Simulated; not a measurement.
# AgRuSc2, r2SCAN: a self-consistent calculation at fixed positions

Program: an electronic-structure code (development build), plane waves with its own PAW datasets. The cell is a known structure type with other elements put in, then strained and with its atoms displaced. It was generated, and needn't be a real material.

## Input

Lengths are in Å, energies in eV and positions fractional. Keys for the starting density, mixing and convergence are left out.

```yaml
crystal:
  lattice:
    - [3.131839, -0.020428, 0.032038]
    - [-0.020428, 3.154089, -0.049246]
    - [0.068411, -0.105155, 6.585133]
  atoms:
    - { symbol: Ag, position: [0.032418, 0.972957, 0.509645] }
    - { symbol: Ru, position: [0.970002, 0.958056, 0.962116] }
    - { symbol: Sc, position: [0.47544, 0.54202, 0.239594] }
    - { symbol: Sc, position: [0.424193, 0.441585, 0.780957] }
kpoints:
  mp_grid: { grid: [6, 6, 3], shift: [0.0, 0.0, 0.5] }
magnetization:
  spin_polarized: false
scf:
  occupations: { method: fermi_dirac }
  lower_state_search: "off"
hamiltonian:
  pseudopotentials: { kind: paw }
  xc: r2scan
basis:
  ecutwfc: 500
```

## Result

- Free energy: -17776.7675 eV per cell, -4444.1919 eV per atom (its zero depends on the PAW datasets)
- Energy extrapolated to zero smearing: -17776.7274 eV per cell
- Valence electrons: 57
- k-points at the start of the run: 56
- Spin: not polarised

Electrons near each atom are the smooth valence density's integral over a sphere (radii in Å: Ag 1.40, Ru 1.40, Sc 1.40). The spheres may overlap, only waves up to 11 Å⁻¹ are summed, and the values aren't ionic charges.

| Atom | Electrons |
|---|---|
| Ag 1 | 18.38 |
| Ru 2 | 15.48 |
| Sc 3 | 9.69 |
| Sc 4 | 10.20 |

Long-wave Fourier components of the smooth valence density, as its integral over the cell times exp(-iG·r), in electrons:

| h k l | d, Å | Re | Im |
|---|---|---|---|
| 0 0 1 | 6.582 | -0.82 | 4.31 |
| 0 0 2 | 3.291 | 9.62 | 4.95 |
| 0 1 0 | 3.153 | 10.2 | 4.22 |
| 1 0 0 | 3.131 | 10.4 | -4.81 |
| 0 1 -1 | 2.879 | -7.81 | -3.09 |
| 1 0 1 | 2.850 | -2.93 | 7.02 |
| 0 1 1 | 2.809 | -1.78 | 2.97 |
| 1 0 -1 | 2.805 | -5.97 | 0.06 |
| 0 1 -2 | 2.313 | 24.6 | 2.81 |
| 1 0 2 | 2.292 | 24.4 | 3.02 |
| 1 0 -2 | 2.246 | 23.9 | 0.93 |
| 0 1 2 | 2.242 | 24.0 | 4.39 |
| 1 -1 0 | 2.236 | 24.7 | -1.60 |
| 1 1 0 | 2.208 | 23.1 | 5.56 |

This state isn't known to be the ground state.
